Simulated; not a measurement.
# Pt4Er4Ge8, PBE: a self-consistent calculation at fixed positions

Program: an electronic-structure code (development build), plane waves with its own PAW datasets. The cell is strained, with displaced atoms. It was generated, and needn't be a real material.

## Input

Lengths are in Å, energies in eV and positions fractional. Keys for the starting density, mixing and convergence are left out.

```yaml
crystal:
  lattice:
    - [0.078418, -0.052194, 8.24653]
    - [4.269047, -0.012173, 0.038684]
    - [2.072238, 8.091983, -4.15273]
  atoms:
    - { symbol: Pt, position: [0.393171, 0.340762, 0.290692] }
    - { symbol: Pt, position: [0.103876, 0.656435, 0.698784] }
    - { symbol: Pt, position: [0.604438, 0.66117, 0.696442] }
    - { symbol: Pt, position: [0.893109, 0.366967, 0.290922] }
    - { symbol: Er, position: [0.675986, 0.798108, 0.380186] }
    - { symbol: Er, position: [0.303735, 0.200037, 0.625712] }
    - { symbol: Ge, position: [0.57735, 0.421581, 0.165634] }
    - { symbol: Ge, position: [0.418478, 0.586636, 0.834237] }
    - { symbol: Ge, position: [0.069266, 0.415102, 0.14724] }
    - { symbol: Ge, position: [0.934805, 0.57351, 0.857426] }
    - { symbol: Er, position: [0.263781, 0.999013, 0.990361] }
    - { symbol: Er, position: [0.735509, 0.019447, 0.990237] }
    - { symbol: Ge, position: [0.634642, 0.211186, 0.57435] }
    - { symbol: Ge, position: [0.04685, 0.792306, 0.407077] }
    - { symbol: Ge, position: [0.371573, 0.794367, 0.432002] }
    - { symbol: Ge, position: [0.932081, 0.224088, 0.562252] }
kpoints:
  mp_grid: { grid: [3, 4, 3], shift: [0.0, 0.0, 0.5] }
magnetization:
  spin_polarized: false
scf:
  occupations: { method: fermi_dirac, width: 0.0575 }
  lower_state_search: "off"
hamiltonian:
  pseudopotentials: { kind: paw }
  xc: pbe
basis:
  ecutwfc: 420
```

## Result

- Free energy: -132804.5624 eV per cell, -8300.2852 eV per atom (its zero depends on the PAW datasets)
- Energy extrapolated to zero smearing: -132804.0567 eV per cell
- Valence electrons: 272
- k-points at the start of the run: 19
- Spin: not polarised

Electrons near each atom are the smooth valence density's integral over a sphere (radii in Å: Pt 1.40, Er 1.40, Ge 1.40). The spheres may overlap, only waves up to 11 Å⁻¹ are summed, and the values aren't ionic charges.

| Atom | Electrons |
|---|---|
| Pt 1 | 17.49 |
| Pt 2 | 17.46 |
| Pt 3 | 17.51 |
| Pt 4 | 17.54 |
| Er 5 | 20.31 |
| Er 6 | 20.29 |
| Ge 7 | 13.60 |
| Ge 8 | 13.56 |
| Ge 9 | 13.32 |
| Ge 10 | 13.23 |
| Er 11 | 20.01 |
| Er 12 | 19.99 |
| Ge 13 | 13.44 |
| Ge 14 | 13.37 |
| Ge 15 | 13.50 |
| Ge 16 | 13.45 |

Long-wave Fourier components of the smooth valence density, as its integral over the cell times exp(-iG·r), in electrons:

| h k l | d, Å | Re | Im |
|---|---|---|---|
| 0 0 1 | 8.071 | -25.2 | 0.36 |
| 1 0 -1 | 7.380 | -10.4 | -1.00 |
| 1 0 0 | 7.306 | -11.8 | 0.38 |
| 1 0 -2 | 4.532 | 15.4 | 2.48 |
| 1 0 1 | 4.481 | 18.7 | -2.89 |
| 0 1 0 | 4.132 | -15.3 | -1.13 |
| 2 0 -1 | 4.122 | -25.1 | 8.21 |
| 0 1 1 | 4.121 | -13.8 | 0.11 |
| 0 0 2 | 4.036 | -0.31 | 2.86 |
| 1 1 0 | 3.820 | -12.9 | -3.34 |
| 1 -1 -1 | 3.762 | -9.87 | -0.43 |
| 2 0 -2 | 3.690 | -3.80 | -0.69 |
| 2 0 0 | 3.653 | -2.26 | -0.70 |
| 1 1 -1 | 3.467 | 2.68 | 1.86 |

This state isn't known to be the ground state.
